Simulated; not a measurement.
# Rb, a composed functional: a self-consistent calculation at fixed positions

Program: an electronic-structure code (development build), plane waves with its own PAW datasets. The cell is a known structure type with other elements put in, at an estimated volume. It was generated, and needn't be a real material.

## Input

Lengths are in Å, energies in eV and positions fractional. Keys for the starting density, mixing and convergence are left out.

```yaml
crystal:
  lattice:
    - [0.0, 3.240124, 3.240124]
    - [3.240124, 0.0, 3.240124]
    - [3.240124, 3.240124, 0.0]
  atoms:
    - { symbol: Rb, position: [0.0, 0.0, 0.0] }
kpoints:
  mp_grid: { grid: [3, 3, 3], shift: [0, 0, 0] }
magnetization:
  spin_polarized: false
scf:
  occupations: { method: fermi_dirac }
hamiltonian:
  pseudopotentials: { kind: paw }
  xc: { preset: r2scan0, exx: 0.202 }
basis:
  ecutwfc: 500
```

## Result

The hybrid ran on the mesh above. Its free energy and density were then corrected to a 5×5×5 mesh, by adding the change that an r2SCAN run showed between the two meshes.

- Free energy: -3277.7154 eV per cell, -3277.7154 eV per atom (its zero depends on the PAW datasets)
- Valence electrons: 9
- k-points at the start of the run: 4
- Spin: not polarised

Electrons near each atom are the smooth valence density's integral over a sphere (radii in Å: Rb 1.40). The spheres may overlap, only waves up to 11 Å⁻¹ are summed, and the values aren't ionic charges.

| Atom | Electrons |
|---|---|
| Rb 1 | 7.45 |

Long-wave Fourier components of the smooth valence density, as its integral over the cell times exp(-iG·r), in electrons:

| h k l | d, Å | Re | Im |
|---|---|---|---|
| 0 1 0 | 3.741 | 5.21 | 0.00 |
| 1 0 0 | 3.741 | 5.21 | 0.00 |
| 0 0 1 | 3.741 | 5.21 | 0.00 |
| 1 1 1 | 3.741 | 5.21 | 0.00 |
| 0 1 1 | 3.240 | 4.57 | 0.00 |
| 1 0 1 | 3.240 | 4.57 | 0.00 |
| 1 1 0 | 3.240 | 4.57 | 0.00 |
| 0 1 -1 | 2.291 | 2.65 | 0.00 |
| 1 0 -1 | 2.291 | 2.65 | 0.00 |
| 1 -1 0 | 2.291 | 2.65 | 0.00 |
| 1 2 1 | 2.291 | 2.65 | 0.00 |
| 2 1 1 | 2.291 | 2.65 | 0.00 |
| 1 1 2 | 2.291 | 2.65 | 0.00 |
| 1 -1 1 | 1.954 | 1.72 | 0.00 |

This state isn't known to be the ground state.
